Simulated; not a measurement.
# Pt6, a composed functional: a self-consistent calculation at fixed positions

Program: an electronic-structure code (development build), plane waves with its own PAW datasets. The cell is a known structure type with other elements put in, then strained and with its atoms displaced. It was generated, and needn't be a real material.

## Input

Lengths are in Å, energies in eV and positions fractional. Keys for the starting density, mixing and convergence are left out.

```yaml
crystal:
  lattice:
    - [3.508971, 0.008123, -0.008477]
    - [-1.74745, 3.032551, 0.010419]
    - [-0.022752, 0.019154, 9.361048]
  atoms:
    - { symbol: Pt, position: [0.324188, 0.671229, 0.369632] }
    - { symbol: Pt, position: [0.665818, 0.327209, 0.868973] }
    - { symbol: Pt, position: [0.00141, 0.969842, 0.625056] }
    - { symbol: Pt, position: [0.010346, 0.995239, 0.120473] }
    - { symbol: Pt, position: [0.314236, 0.633278, 0.006571] }
    - { symbol: Pt, position: [0.646345, 0.311672, 0.499493] }
kpoints:
  mp_grid: { grid: [4, 4, 1], shift: [0, 0, 0] }
magnetization:
  spin_polarized: false
scf:
  occupations: { method: gaussian, width: 0.0887 }
hamiltonian:
  pseudopotentials: { kind: paw }
  xc:
    exchange: pbe
    correlation: pbe
    exx: { coeff: 0.326, omega: 0.152 }
basis:
  ecutwfc: 420
```

## Result

The hybrid ran on the mesh above. Its free energy and density were then corrected to a 6×6×2 mesh, by adding the change that a PBE run showed between the two meshes.

- Free energy: -75146.4009 eV per cell, -12524.4002 eV per atom (its zero depends on the PAW datasets)
- Valence electrons: 108
- k-points at the start of the run: 10
- Spin: not polarised

Electrons near each atom are the smooth valence density's integral over a sphere (radii in Å: Pt 1.40). The spheres may overlap, only waves up to 11 Å⁻¹ are summed, and the values aren't ionic charges.

| Atom | Electrons |
|---|---|
| Pt 1 | 17.38 |
| Pt 2 | 17.30 |
| Pt 3 | 17.44 |
| Pt 4 | 17.61 |
| Pt 5 | 18.16 |
| Pt 6 | 18.07 |

Long-wave Fourier components of the smooth valence density, as its integral over the cell times exp(-iG·r), in electrons:

| h k l | d, Å | Re | Im |
|---|---|---|---|
| 0 0 1 | 9.361 | 0.27 | -0.35 |
| 0 0 2 | 4.681 | 27.6 | -1.07 |
| 0 0 3 | 3.120 | 0.54 | -2.22 |
| 1 0 0 | 3.044 | 0.50 | -2.51 |
| 0 1 0 | 3.037 | -0.04 | 0.37 |
| 1 -1 0 | 3.032 | -0.58 | -3.03 |
| 1 0 -1 | 2.897 | 16.3 | -5.80 |
| 1 0 1 | 2.893 | -12.2 | -5.76 |
| 0 1 1 | 2.892 | 10.1 | 4.09 |
| 1 -1 -1 | 2.890 | -12.4 | 6.67 |
| 0 1 -1 | 2.885 | -15.3 | 3.19 |
| 1 -1 1 | 2.879 | 15.5 | 7.85 |
| 1 0 -2 | 2.554 | -6.77 | 25.6 |
| 0 1 2 | 2.552 | -5.77 | -28.0 |

This state isn't known to be the ground state.
